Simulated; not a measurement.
# Ba2Re2Zn2, PBE: a self-consistent calculation at fixed positions

Program: an electronic-structure code (development build), plane waves with its own PAW datasets. The cell is a known structure type with other elements put in, at an estimated volume. It was generated, and needn't be a real material.

## Input

Lengths are in Å, energies in eV and positions fractional. Keys for the starting density, mixing and convergence are left out.

```yaml
crystal:
  lattice:
    - [2.184618, 3.783865, 0.0]
    - [-2.184618, 3.783865, 0.0]
    - [0.0, 0.0, 9.643789]
  atoms:
    - { symbol: Ba, position: [0.0, 0.0, 0.0] }
    - { symbol: Ba, position: [0.0, 0.0, 0.5] }
    - { symbol: Re, position: [0.3333, 0.3334, 0.25] }
    - { symbol: Re, position: [0.6666, 0.6667, 0.75] }
    - { symbol: Zn, position: [0.3333, 0.3334, 0.75] }
    - { symbol: Zn, position: [0.6666, 0.6667, 0.25] }
kpoints:
  mp_grid: { grid: [5, 5, 2], shift: [0.0, 0.0, 0.0] }
magnetization:
  spin_polarized: false
scf:
  occupations: { method: cold, width: 0.1276 }
  lower_state_search: "off"
hamiltonian:
  pseudopotentials: { kind: paw }
  xc: pbe
basis:
  ecutwfc: 420
```

## Result

- Free energy: -40267.8384 eV per cell, -6711.3064 eV per atom (its zero depends on the PAW datasets)
- Energy extrapolated to zero smearing: -40267.8496 eV per cell
- Valence electrons: 74
- k-points at the start of the run: 18
- Spin: not polarised

Electrons near each atom are the smooth valence density's integral over a sphere (radii in Å: Ba 1.40, Re 1.40, Zn 1.40). The spheres may overlap, only waves up to 11 Å⁻¹ are summed, and the values aren't ionic charges.

| Atom | Electrons |
|---|---|
| Ba 1 | 7.41 |
| Ba 2 | 7.41 |
| Re 3 | 13.48 |
| Re 4 | 13.48 |
| Zn 5 | 11.58 |
| Zn 6 | 11.58 |

Long-wave Fourier components of the smooth valence density, as its integral over the cell times exp(-iG·r), in electrons:

| h k l | d, Å | Re | Im |
|---|---|---|---|
| 0 0 2 | 4.822 | -31.5 | 0.00 |
| 0 1 0 | 3.784 | -9.80 | 0.01 |
| 1 0 0 | 3.784 | -9.80 | -0.01 |
| 1 1 0 | 3.784 | -9.80 | 0.00 |
| 0 1 1 | 3.522 | -0.77 | 0.00 |
| 0 1 -1 | 3.522 | 0.77 | 0.00 |
| 1 0 1 | 3.522 | -0.77 | 0.00 |
| 1 0 -1 | 3.522 | 0.77 | 0.00 |
| 1 1 1 | 3.522 | 0.77 | 0.00 |
| 1 1 -1 | 3.522 | -0.77 | 0.00 |
| 0 1 2 | 2.977 | 23.2 | -0.01 |
| 0 1 -2 | 2.977 | 23.2 | -0.01 |
| 1 0 2 | 2.977 | 23.2 | 0.01 |
| 1 0 -2 | 2.977 | 23.2 | 0.01 |

This state isn't known to be the ground state.
